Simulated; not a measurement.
# O6Sr5B2P2, r2SCAN: a self-consistent calculation at fixed positions

Program: an electronic-structure code (development build), plane waves with its own PAW datasets. The cell is a crystal's, with a point defect. It was generated, and needn't be a real material.

## Input

Lengths are in Å, energies in eV and positions fractional. Keys for the starting density, mixing and convergence are left out.

```yaml
crystal:
  lattice:
    - [5.257353, 0.120312, 0.05664]
    - [-2.524483, 4.361464, 0.037027]
    - [0.136846, 0.182305, 12.893712]
  atoms:
    - { symbol: O, position: [0.517159, 0.034387, 0.242006] }
    - { symbol: O, position: [0.484787, 0.501441, 0.751634] }
    - { symbol: O, position: [0.945749, 0.465037, 0.252301] }
    - { symbol: O, position: [0.485101, 0.969046, 0.745634] }
    - { symbol: O, position: [0.525297, 0.501307, 0.24943] }
    - { symbol: O, position: [0.024334, 0.51467, 0.74688] }
    - { symbol: Sr, position: [0.004296, 0.996018, 0.250118] }
    - { symbol: Sr, position: [0.019024, 0.013242, 0.753924] }
    - { symbol: Sr, position: [0.343717, 0.684319, 0.095974] }
    - { symbol: Sr, position: [0.668264, 0.34297, 0.598684] }
    - { symbol: Sr, position: [0.662383, 0.328978, 0.900333] }
    - { symbol: B, position: [0.326898, 0.670663, 0.749336] }
    - { symbol: B, position: [0.663369, 0.331448, 0.255957] }
    - { symbol: P, position: [0.003611, 0.987773, 0.001888] }
    - { symbol: P, position: [0.001797, 0.003648, 0.49759] }
kpoints:
  mp_grid: { grid: [4, 4, 2], shift: [0.5, 0.0, 0.0] }
magnetization:
  spin_polarized: false
scf:
  occupations: { method: fermi_dirac }
  lower_state_search: "off"
hamiltonian:
  pseudopotentials: { kind: paw }
  xc: r2scan
basis:
  ecutwfc: 500
```

## Result

- Free energy: -23036.4169 eV per cell, -1535.7611 eV per atom (its zero depends on the PAW datasets)
- Energy extrapolated to zero smearing: -23036.2538 eV per cell
- Valence electrons: 102
- k-points at the start of the run: 16
- Spin: not polarised

Electrons near each atom are the smooth valence density's integral over a sphere (radii in Å: O 0.95, Sr 1.40, B 1.15, P 1.39). The spheres may overlap, only waves up to 11 Å⁻¹ are summed, and the values aren't ionic charges.

| Atom | Electrons |
|---|---|
| O 1 | 5.90 |
| O 2 | 5.87 |
| O 3 | 5.94 |
| O 4 | 5.97 |
| O 5 | 5.85 |
| O 6 | 5.91 |
| Sr 7 | 8.07 |
| Sr 8 | 8.12 |
| Sr 9 | 8.03 |
| Sr 10 | 8.02 |
| Sr 11 | 8.04 |
| B 12 | 5.27 |
| B 13 | 6.01 |
| P 14 | 4.40 |
| P 15 | 4.11 |

Long-wave Fourier components of the smooth valence density, as its integral over the cell times exp(-iG·r), in electrons:

| h k l | d, Å | Re | Im |
|---|---|---|---|
| 0 0 1 | 12.888 | 7.84 | 5.37 |
| 0 0 2 | 6.444 | -39.2 | -7.66 |
| 1 0 0 | 4.609 | -3.20 | 6.19 |
| 1 -1 0 | 4.426 | -2.72 | -7.52 |
| 0 1 0 | 4.417 | -2.30 | -6.04 |
| 1 0 1 | 4.385 | -4.04 | -6.17 |
| 0 0 3 | 4.296 | -1.70 | 5.90 |
| 1 0 -1 | 4.295 | -2.24 | -3.00 |
| 0 1 1 | 4.215 | 2.46 | 2.37 |
| 1 -1 1 | 4.190 | 0.59 | 2.45 |
| 1 -1 -1 | 4.182 | -5.68 | 5.73 |
| 0 1 -1 | 4.143 | -4.63 | 7.09 |
| 1 0 2 | 3.808 | -1.62 | 4.67 |
| 1 0 -2 | 3.692 | 7.24 | -2.79 |

This state isn't known to be the ground state.
